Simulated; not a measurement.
# In2Yb2, PBE: a self-consistent calculation at fixed positions

Program: an electronic-structure code (development build), plane waves with its own PAW datasets. The cell is a known structure type with other elements put in, at an estimated volume. It was generated, and needn't be a real material.

## Input

Lengths are in Å, energies in eV and positions fractional. Keys for the starting density, mixing and convergence are left out.

```yaml
crystal:
  lattice:
    - [4.483068, 0.0, 0.0]
    - [2.241534, -5.560246, 0.0]
    - [0.0, 0.0, -4.072237]
  atoms:
    - { symbol: In, position: [0.0745, 0.851, 0.75] }
    - { symbol: In, position: [0.9255, 0.149, 0.25] }
    - { symbol: Yb, position: [0.359, 0.282, 0.75] }
    - { symbol: Yb, position: [0.641, 0.718, 0.25] }
kpoints:
  mp_grid: { grid: [4, 3, 5], shift: [0.5, 0.0, 0.5] }
magnetization:
  spin_polarized: false
scf:
  occupations: { method: fermi_dirac }
  lower_state_search: "off"
hamiltonian:
  pseudopotentials: { kind: paw }
  xc: pbe
basis:
  ecutwfc: 420
```

## Result

- Free energy: -38786.4989 eV per cell, -9696.6247 eV per atom (its zero depends on the PAW datasets)
- Energy extrapolated to zero smearing: -38786.3597 eV per cell
- Valence electrons: 74
- k-points at the start of the run: 18
- Spin: not polarised

Electrons near each atom are the smooth valence density's integral over a sphere (radii in Å: In 1.40, Yb 1.40). The spheres may overlap, only waves up to 11 Å⁻¹ are summed, and the values aren't ionic charges.

| Atom | Electrons |
|---|---|
| In 1 | 11.80 |
| In 2 | 11.80 |
| Yb 3 | 22.03 |
| Yb 4 | 22.03 |

Long-wave Fourier components of the smooth valence density, as the integral over the cell of the density times exp(-iG·r), in electrons:

| h k l | d, Å | Re | Im |
|---|---|---|---|
| 0 1 0 | 5.560 | 4.56 | 0.00 |
| 1 0 0 | 4.158 | -7.22 | 0.00 |
| 1 1 0 | 4.158 | -7.22 | 0.00 |
| 0 1 1 | 3.285 | 20.6 | 0.00 |
| 0 1 -1 | 3.285 | -20.6 | 0.00 |
| 1 0 1 | 2.909 | 31.6 | 0.00 |
| 1 0 -1 | 2.909 | -31.6 | 0.00 |
| 1 1 1 | 2.909 | -31.6 | 0.00 |
| 1 1 -1 | 2.909 | 31.6 | 0.00 |
| 1 2 0 | 2.857 | 30.5 | 0.00 |
| 1 -1 0 | 2.857 | 30.5 | 0.00 |
| 0 2 0 | 2.780 | -33.1 | 0.00 |
| 1 2 1 | 2.339 | -24.2 | 0.00 |
| 1 2 -1 | 2.339 | 24.2 | 0.00 |

This state isn't known to be the ground state.
